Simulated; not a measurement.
# TiNiO2, a composed functional: a self-consistent calculation at fixed positions

Program: an electronic-structure code (development build), plane waves with its own PAW datasets. The cell is a known structure type with other elements put in, at an estimated volume. It was generated, and needn't be a real material.

## Input

Lengths are in Å, energies in eV and positions fractional. Keys for the starting density, mixing and convergence are left out.

```yaml
crystal:
  lattice:
    - [1.40835818, 2.43934471, 0.0]
    - [-1.40835818, 2.43934471, 0.0]
    - [0.0, -1.62622981, 5.90074743]
  atoms:
    - { symbol: Ti, position: [0.0, 0.0, 0.0] }
    - { symbol: Ni, position: [0.5, 0.5, 0.5] }
    - { symbol: O, position: [0.11215, 0.11215, 0.33645] }
    - { symbol: O, position: [0.88785, 0.88785, 0.66355] }
kpoints:
  mp_grid: { grid: [7, 7, 3], shift: [0.0, 0.0, 0.5] }
magnetization:
  spin_polarized: false
scf:
  occupations: { method: cold, width: 0.035 }
  lower_state_search: "off"
hamiltonian:
  pseudopotentials: { kind: paw }
  xc: { exchange: { b88: 0.11, slater: 0.89 }, correlation: lyp }
basis:
  ecutwfc: 420
```

## Result

- Free energy: -9291.9516 eV per cell, -2322.9879 eV per atom (its zero depends on the PAW datasets)
- Energy extrapolated to zero smearing: -9291.9515 eV per cell
- Valence electrons: 42
- k-points at the start of the run: 44
- Spin: not polarised

Electrons near each atom are the smooth valence density's integral over a sphere (radii in Å: Ti 1.40, Ni 1.38, O 0.95). The spheres may overlap, only waves up to 11 Å⁻¹ are summed, and the values aren't ionic charges.

| Atom | Electrons |
|---|---|
| Ti 1 | 11.32 |
| Ni 2 | 19.07 |
| O 3 | 5.73 |
| O 4 | 5.73 |

Long-wave Fourier components of the smooth valence density, as its integral over the cell times exp(-iG·r), in electrons:

| h k l | d, Å | Re | Im |
|---|---|---|---|
| 0 0 1 | 5.901 | -11.9 | 0.00 |
| 0 0 2 | 2.950 | 16.5 | 0.00 |
| 1 0 0 | 2.417 | -0.36 | 0.00 |
| 0 1 0 | 2.417 | -0.36 | 0.00 |
| 1 1 -1 | 2.417 | -0.36 | 0.00 |
| 0 1 -1 | 2.352 | 18.8 | 0.00 |
| 1 0 -1 | 2.352 | 18.8 | 0.00 |
| 1 1 0 | 2.352 | 18.7 | 0.00 |
| 1 0 1 | 2.136 | 10.1 | 0.00 |
| 0 1 1 | 2.136 | 10.1 | 0.00 |
| 1 1 -2 | 2.136 | 10.1 | 0.00 |
| 0 1 -2 | 2.009 | -11.2 | 0.00 |
| 1 0 -2 | 2.009 | -11.2 | 0.00 |
| 1 1 1 | 2.009 | -11.2 | 0.00 |

This state isn't known to be the ground state.
